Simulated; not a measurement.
# Cu2, PBE: a self-consistent calculation at fixed positions

Program: an electronic-structure code (development build), plane waves with its own PAW datasets. The system is an isolated atom, molecule or cluster in a periodic box.

## Input

Lengths are in Å, energies in eV and positions fractional. Keys for the starting density, mixing and convergence are left out.

```yaml
crystal:
  lattice:
    - [10.774994, 0.0, 0.0]
    - [0.0, 9.698746, 0.0]
    - [0.0, 0.0, 9.599141]
  atoms:
    - { symbol: Cu, position: [0.887047, 0.789927, 0.251684] }
    - { symbol: Cu, position: [0.153709, 0.618104, 0.126338] }
kpoints:
  mp_grid: { grid: [1, 1, 1], shift: [0.0, 0.0, 0.0] }
magnetization:
  spin_polarized: false
scf:
  occupations: { method: fermi_dirac }
  lower_state_search: "off"
hamiltonian:
  pseudopotentials: { kind: paw }
  xc: pbe
basis:
  ecutwfc: 420
```

## Result

- Free energy: -13243.9689 eV per cell, -6621.9845 eV per atom (its zero depends on the PAW datasets)
- Energy extrapolated to zero smearing: -13243.9448 eV per cell
- Valence electrons: 38
- k-points at the start of the run: 1
- Spin: not polarised

Electrons near each atom are the smooth valence density's integral over a sphere (radii in Å: Cu 1.40). The spheres may overlap, only waves up to 11 Å⁻¹ are summed, and the values aren't ionic charges.

| Atom | Electrons |
|---|---|
| Cu 1 | 17.88 |
| Cu 2 | 17.88 |

Long-wave Fourier components of the smooth valence density, as its integral over the cell times exp(-iG·r), in electrons:

| h k l | d, Å | Re | Im |
|---|---|---|---|
| 1 0 0 | 10.775 | 24.7 | -3.18 |
| 0 1 0 | 9.699 | -9.01 | 30.3 |
| 0 0 1 | 9.599 | 12.7 | -31.5 |
| 1 1 0 | 7.209 | -5.51 | 33.9 |
| 1 -1 0 | 7.209 | -2.88 | -6.49 |
| 1 0 1 | 7.167 | 8.19 | -31.4 |
| 1 0 -1 | 7.167 | 5.93 | 10.6 |
| 0 1 1 | 6.823 | 16.7 | 13.3 |
| 0 1 -1 | 6.823 | -35.2 | 3.33 |
| 1 1 1 | 5.764 | 29.7 | 18.0 |
| 1 1 -1 | 5.764 | -26.3 | 5.94 |
| 1 -1 1 | 5.764 | -19.4 | 0.66 |
| 1 -1 -1 | 5.764 | -4.69 | 4.83 |
| 2 0 0 | 5.388 | -3.30 | 0.86 |

This state isn't known to be the ground state.
